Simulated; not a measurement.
# O6Ge2Au2, revPBE: a self-consistent calculation at fixed positions

Program: an electronic-structure code (development build), plane waves with its own PAW datasets. The cell is a known structure type with other elements put in, then strained and with its atoms displaced. It was generated, and needn't be a real material.

## Input

Lengths are in Å, energies in eV and positions fractional. Keys for the starting density, mixing and convergence are left out.

```yaml
crystal:
  lattice:
    - [5.403572, -0.151693, -0.11701]
    - [-2.833156, 4.637195, 0.064373]
    - [-0.023864, -3.034443, 4.935827]
  atoms:
    - { symbol: O, position: [0.556971, 0.476625, 0.794755] }
    - { symbol: O, position: [0.281604, 0.791181, 0.733102] }
    - { symbol: O, position: [0.97183, 0.252856, 0.791873] }
    - { symbol: O, position: [0.395931, 0.483758, 0.196715] }
    - { symbol: O, position: [0.670424, 0.121896, 0.189962] }
    - { symbol: O, position: [0.084558, 0.761013, 0.17452] }
    - { symbol: Ge, position: [0.398931, 0.707828, 0.03937] }
    - { symbol: Ge, position: [0.610478, 0.287636, 0.984157] }
    - { symbol: Au, position: [0.118722, 0.24278, 0.400096] }
    - { symbol: Au, position: [0.850678, 0.73608, 0.605571] }
kpoints:
  mp_grid: { grid: [4, 5, 4], shift: [0.0, 0.0, 0.5] }
magnetization:
  spin_polarized: false
scf:
  occupations: { method: gaussian, width: 0.256 }
  lower_state_search: "off"
hamiltonian:
  pseudopotentials: { kind: paw }
  xc: revpbe
basis:
  ecutwfc: 420
```

## Result

- Free energy: -38318.4950 eV per cell, -3831.8495 eV per atom (its zero depends on the PAW datasets)
- Energy extrapolated to zero smearing: -38318.3900 eV per cell
- Valence electrons: 102
- k-points at the start of the run: 40
- Spin: not polarised

Electrons near each atom are the smooth valence density's integral over a sphere (radii in Å: O 0.95, Ge 1.40, Au 1.40). The spheres may overlap, only waves up to 11 Å⁻¹ are summed, and the values aren't ionic charges.

| Atom | Electrons |
|---|---|
| O 1 | 5.67 |
| O 2 | 5.60 |
| O 3 | 5.54 |
| O 4 | 5.71 |
| O 5 | 5.88 |
| O 6 | 5.56 |
| Ge 7 | 14.66 |
| Ge 8 | 13.46 |
| Au 9 | 17.69 |
| Au 10 | 17.68 |

Long-wave Fourier components of the smooth valence density, as its integral over the cell times exp(-iG·r), in electrons:

| h k l | d, Å | Re | Im |
|---|---|---|---|
| 0 0 1 | 4.936 | 6.57 | -0.35 |
| 1 -1 0 | 4.585 | 8.39 | 2.95 |
| 0 1 -1 | 4.354 | 5.73 | 2.14 |
| 1 0 0 | 4.288 | -0.90 | -1.22 |
| 1 -1 1 | 3.935 | -12.1 | 1.32 |
| 1 0 -1 | 3.929 | -18.1 | -1.61 |
| 0 1 0 | 3.881 | -10.7 | 0.08 |
| 1 -1 -1 | 2.980 | -31.5 | -2.02 |
| 0 1 -2 | 2.872 | -32.8 | -1.33 |
| 1 0 1 | 2.816 | -36.5 | 1.75 |
| 1 -2 1 | 2.713 | 25.0 | -1.90 |
| 2 -1 0 | 2.696 | 28.9 | 2.33 |
| 1 1 -1 | 2.584 | 23.1 | 5.19 |
| 1 0 -2 | 2.522 | -14.5 | -0.69 |

This state isn't known to be the ground state.
